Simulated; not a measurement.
# N4C7BH12, r2SCAN: a self-consistent calculation at fixed positions

Program: an electronic-structure code (development build), plane waves with its own PAW datasets. The cell is a crystal's, with a point defect. It was generated, and needn't be a real material.

## Input

Lengths are in Å, energies in eV and positions fractional. Keys for the starting density, mixing and convergence are left out.

```yaml
crystal:
  lattice:
    - [6.289449, 5.195918, 0.206768]
    - [3.076379, -2.517904, 0.03583]
    - [-0.177466, -0.100871, -7.718315]
  atoms:
    - { symbol: "N", position: [0.214627, 0.554011, 0.090603] }
    - { symbol: "N", position: [0.714823, 0.558339, 0.099251] }
    - { symbol: "N", position: [0.276251, 0.436556, 0.599777] }
    - { symbol: "N", position: [0.778036, 0.438742, 0.596962] }
    - { symbol: C, position: [0.030222, 0.915479, 0.864783] }
    - { symbol: B, position: [0.536334, 0.907605, 0.877383] }
    - { symbol: C, position: [0.460241, 0.082296, 0.37909] }
    - { symbol: C, position: [0.959977, 0.080524, 0.381478] }
    - { symbol: C, position: [0.136226, 0.739356, 0.998281] }
    - { symbol: C, position: [0.640344, 0.727578, 0.001394] }
    - { symbol: C, position: [0.368211, 0.27507, 0.506935] }
    - { symbol: C, position: [0.860072, 0.277036, 0.504204] }
    - { symbol: H, position: [0.44557, 0.097492, 0.917701] }
    - { symbol: H, position: [0.945844, 0.110765, 0.915149] }
    - { symbol: H, position: [0.056176, 0.891168, 0.421376] }
    - { symbol: H, position: [0.546121, 0.898701, 0.423132] }
    - { symbol: H, position: [0.118068, 0.063217, 0.803062] }
    - { symbol: H, position: [0.615201, 0.056421, 0.79838] }
    - { symbol: H, position: [0.383794, 0.942831, 0.293744] }
    - { symbol: H, position: [0.886239, 0.936261, 0.296792] }
    - { symbol: H, position: [0.465589, 0.776218, 0.804039] }
    - { symbol: H, position: [0.970367, 0.763818, 0.795673] }
    - { symbol: H, position: [0.031392, 0.224184, 0.301177] }
    - { symbol: H, position: [0.53107, 0.236416, 0.295323] }
kpoints:
  mp_grid: { grid: [3, 5, 3], shift: [0.0, 0.0, 0.0] }
magnetization:
  spin_polarized: false
scf:
  occupations: { method: methfessel_paxton, width: 0.1345 }
  lower_state_search: "off"
hamiltonian:
  pseudopotentials: { kind: paw }
  xc: r2scan
total_charge: -1
basis:
  ecutwfc: 500
```

## Result

- Free energy: -3642.7359 eV per cell, -151.7807 eV per atom (its zero depends on the PAW datasets)
- Energy extrapolated to zero smearing: -3642.7359 eV per cell
- Valence electrons: 64
- k-points at the start of the run: 23
- Spin: not polarised

Electrons near each atom are the smooth valence density's integral over a sphere (radii in Å: N 1.02, C 1.06, B 1.15, H 0.66). The spheres may overlap, only waves up to 11 Å⁻¹ are summed, and the values aren't ionic charges.

| Atom | Electrons |
|---|---|
| N 1 | 5.41 |
| N 2 | 5.51 |
| N 3 | 5.30 |
| N 4 | 5.41 |
| C 5 | 4.94 |
| B 6 | 4.75 |
| C 7 | 4.90 |
| C 8 | 4.87 |
| C 9 | 5.14 |
| C 10 | 5.25 |
| C 11 | 4.99 |
| C 12 | 5.17 |
| H 13 | 0.95 |
| H 14 | 0.96 |
| H 15 | 0.97 |
| H 16 | 1.05 |
| H 17 | 0.80 |
| H 18 | 0.82 |
| H 19 | 0.85 |
| H 20 | 0.85 |
| H 21 | 0.96 |
| H 22 | 1.01 |
| H 23 | 0.84 |
| H 24 | 0.79 |

Long-wave Fourier components of the smooth valence density, as its integral over the cell times exp(-iG·r), in electrons:

| h k l | d, Å | Re | Im |
|---|---|---|---|
| 1 0 0 | 7.997 | 0.57 | 0.14 |
| 0 0 1 | 7.710 | -0.53 | 0.32 |
| 1 0 -1 | 5.691 | -0.12 | -0.83 |
| 1 0 1 | 5.420 | 0.74 | 0.50 |
| 2 0 0 | 3.999 | -1.28 | 0.09 |
| 0 1 0 | 3.900 | -1.53 | -0.41 |
| 0 0 2 | 3.855 | 13.1 | 1.28 |
| 1 1 0 | 3.807 | 0.59 | 0.14 |
| 2 0 -1 | 3.623 | -1.19 | -17.0 |
| 1 0 -2 | 3.541 | -0.55 | -0.89 |
| 0 1 -1 | 3.493 | 0.61 | 17.4 |
| 2 0 1 | 3.481 | -0.02 | -17.1 |
| 0 1 1 | 3.468 | -1.83 | 16.8 |
| 1 1 -1 | 3.457 | 0.75 | -0.57 |

This state isn't known to be the ground state.
